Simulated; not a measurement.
# Li4Be2Si2O8, a composed functional: a self-consistent calculation at fixed positions

Program: an electronic-structure code (development build), plane waves with its own PAW datasets. The cell matches entry 9013066 of the Crystallography Open Database, at 1.011 times its volume per atom.

## Input

Lengths are in Å, energies in eV and positions fractional. Keys for the starting density, mixing and convergence are left out.

```yaml
crystal:
  lattice:
    - [4.697055, 0.0, 0.0]
    - [0.0, 4.968039, 0.0]
    - [-0.035439, 0.0, 6.152239]
  atoms:
    - { symbol: Li, position: [0.0, 0.162, 0.56] }
    - { symbol: Li, position: [0.5, 0.838, 0.06] }
    - { symbol: Li, position: [0.5, 0.325, 0.735] }
    - { symbol: Li, position: [0.0, 0.675, 0.235] }
    - { symbol: Be, position: [0.52, 0.33, 0.245] }
    - { symbol: Be, position: [0.02, 0.67, 0.745] }
    - { symbol: Si, position: [0.0, 0.17, 0.0] }
    - { symbol: Si, position: [0.5, 0.83, 0.5] }
    - { symbol: O, position: [0.355, 0.16, 0.05] }
    - { symbol: O, position: [0.855, 0.84, 0.55] }
    - { symbol: O, position: [0.42, 0.15, 0.455] }
    - { symbol: O, position: [0.92, 0.85, 0.955] }
    - { symbol: O, position: [0.42, 0.65, 0.235] }
    - { symbol: O, position: [0.92, 0.35, 0.735] }
    - { symbol: O, position: [0.845, 0.345, 0.205] }
    - { symbol: O, position: [0.345, 0.655, 0.705] }
kpoints:
  mp_grid: { grid: [4, 4, 3], shift: [0.0, 0.0, 0.0] }
magnetization:
  spin_polarized: false
scf:
  occupations: { method: fermi_dirac }
  lower_state_search: "off"
hamiltonian:
  pseudopotentials: { kind: paw }
  xc: { exchange: r2scan, correlation: pbesol }
basis:
  ecutwfc: 500
```

## Result

- Free energy: -6872.3081 eV per cell, -429.5193 eV per atom (its zero depends on the PAW datasets)
- Energy extrapolated to zero smearing: -6872.3081 eV per cell
- Valence electrons: 72
- k-points at the start of the run: 21
- Spin: not polarised

Electrons near each atom are the smooth valence density's integral over a sphere (radii in Å: Li 1.40, Be 1.31, Si 1.40, O 0.95). The spheres may overlap, only waves up to 11 Å⁻¹ are summed, and the values aren't ionic charges.

| Atom | Electrons |
|---|---|
| Li 1 | 5.61 |
| Li 2 | 5.61 |
| Li 3 | 3.79 |
| Li 4 | 3.79 |
| Be 5 | 4.65 |
| Be 6 | 4.65 |
| Si 7 | 5.79 |
| Si 8 | 5.79 |
| O 9 | 5.93 |
| O 10 | 5.93 |
| O 11 | 5.93 |
| O 12 | 5.93 |
| O 13 | 5.89 |
| O 14 | 5.89 |
| O 15 | 5.93 |
| O 16 | 5.93 |

Long-wave Fourier components of the smooth valence density, as its integral over the cell times exp(-iG·r), in electrons:

| h k l | d, Å | Re | Im |
|---|---|---|---|
| 0 1 0 | 4.968 | 1.07 | 0.00 |
| 0 1 1 | 3.865 | -1.23 | -0.85 |
| 0 1 -1 | 3.865 | 1.23 | -0.85 |
| 1 0 -1 | 3.744 | 3.26 | -7.90 |
| 1 0 1 | 3.723 | 2.15 | 5.70 |
| 1 1 0 | 3.413 | 0.30 | -0.38 |
| 1 -1 0 | 3.413 | -0.30 | 0.38 |
| 0 0 2 | 3.076 | -1.75 | -10.8 |
| 1 1 -1 | 2.990 | 3.70 | -4.60 |
| 1 -1 -1 | 2.990 | 3.70 | -4.60 |
| 1 1 1 | 2.979 | -3.38 | 0.06 |
| 1 -1 1 | 2.979 | -3.38 | 0.06 |
| 0 1 2 | 2.615 | 20.4 | 2.56 |
| 0 1 -2 | 2.615 | 20.4 | -2.56 |

This state isn't known to be the ground state.
